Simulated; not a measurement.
# Pd3S4Cs, PBE +U: a self-consistent calculation at fixed positions

Program: an electronic-structure code (development build), plane waves with its own PAW datasets. The cell is a crystal's, with a point defect. It was generated, and needn't be a real material.

## Input

Lengths are in Å, energies in eV and positions fractional. Keys for the starting density, mixing and convergence are left out.

```yaml
crystal:
  lattice:
    - [-5.402111, -0.048993, 3.417364]
    - [5.229701, 0.016805, 3.124348]
    - [-0.045005, 6.733192, 3.236603]
  atoms:
    - { symbol: Pd, position: [0.02493, 0.996447, 0.984078] }
    - { symbol: S, position: [0.73032, 0.046763, 0.219533] }
    - { symbol: S, position: [0.282591, 0.946379, 0.799936] }
    - { symbol: S, position: [0.967148, 0.261951, 0.785686] }
    - { symbol: S, position: [0.06125, 0.700884, 0.219371] }
    - { symbol: Pd, position: [0.995794, 0.461433, 0.009671] }
    - { symbol: Pd, position: [0.497072, 0.999174, 0.004451] }
    - { symbol: Cs, position: [0.317009, 0.319062, 0.334182] }
kpoints:
  mp_grid: { grid: [4, 4, 3], shift: [0.5, 0.5, 0.5] }
magnetization:
  spin_polarized: false
scf:
  occupations: { method: fermi_dirac }
  lower_state_search: "off"
hamiltonian:
  pseudopotentials: { kind: paw }
  xc: pbe
  hubbard:
    projectors: all-electron-ortho-atomic
    sites: [{ species: Pd, l: d, u_eff: 1.15 }]
total_charge: 2
basis:
  ecutwfc: 420
```

## Result

- Free energy: -30208.8247 eV per cell, -3776.1031 eV per atom (its zero depends on the PAW datasets)
- Energy extrapolated to zero smearing: -30208.6651 eV per cell
- Valence electrons: 85
- k-points at the start of the run: 24
- Spin: not polarised

Electrons near each atom are the smooth valence density's integral over a sphere (radii in Å: Pd 1.40, S 1.32, Cs 1.40). The spheres may overlap, only waves up to 11 Å⁻¹ are summed, and the values aren't ionic charges.

| Atom | Electrons |
|---|---|
| Pd 1 | 17.72 |
| S 2 | 5.25 |
| S 3 | 5.46 |
| S 4 | 5.32 |
| S 5 | 5.21 |
| Pd 6 | 17.44 |
| Pd 7 | 17.25 |
| Cs 8 | 6.64 |

Eigenvalues of the Hubbard occupation matrices (for one spin):

- Pd 1 4d: 0.71 0.91 0.93 0.96 0.97
- Pd 6 4d: 0.70 0.91 0.93 0.97 0.97
- Pd 7 4d: 0.69 0.91 0.95 0.97 0.97

Long-wave Fourier components of the smooth valence density, as its integral over the cell times exp(-iG·r), in electrons:

| h k l | d, Å | Re | Im |
|---|---|---|---|
| 0 0 1 | 6.749 | 49.8 | -5.98 |
| 1 -1 0 | 5.310 | -17.5 | 1.56 |
| 1 0 0 | 5.282 | 19.7 | -8.41 |
| 1 0 1 | 5.226 | 19.0 | 2.80 |
| 0 1 0 | 5.046 | 19.7 | -8.46 |
| 0 1 1 | 5.039 | 19.3 | 4.28 |
| 1 -1 -1 | 4.197 | -18.7 | 0.74 |
| 1 -1 1 | 4.149 | -17.5 | -0.29 |
| 1 0 -1 | 3.558 | 13.3 | -2.73 |
| 1 0 2 | 3.507 | 14.4 | 0.31 |
| 0 1 -1 | 3.469 | 14.4 | -4.59 |
| 0 1 2 | 3.463 | 13.9 | 1.90 |
| 0 0 2 | 3.374 | 24.8 | 4.24 |
| 1 1 1 | 3.267 | 2.82 | -2.70 |

This state isn't known to be the ground state.
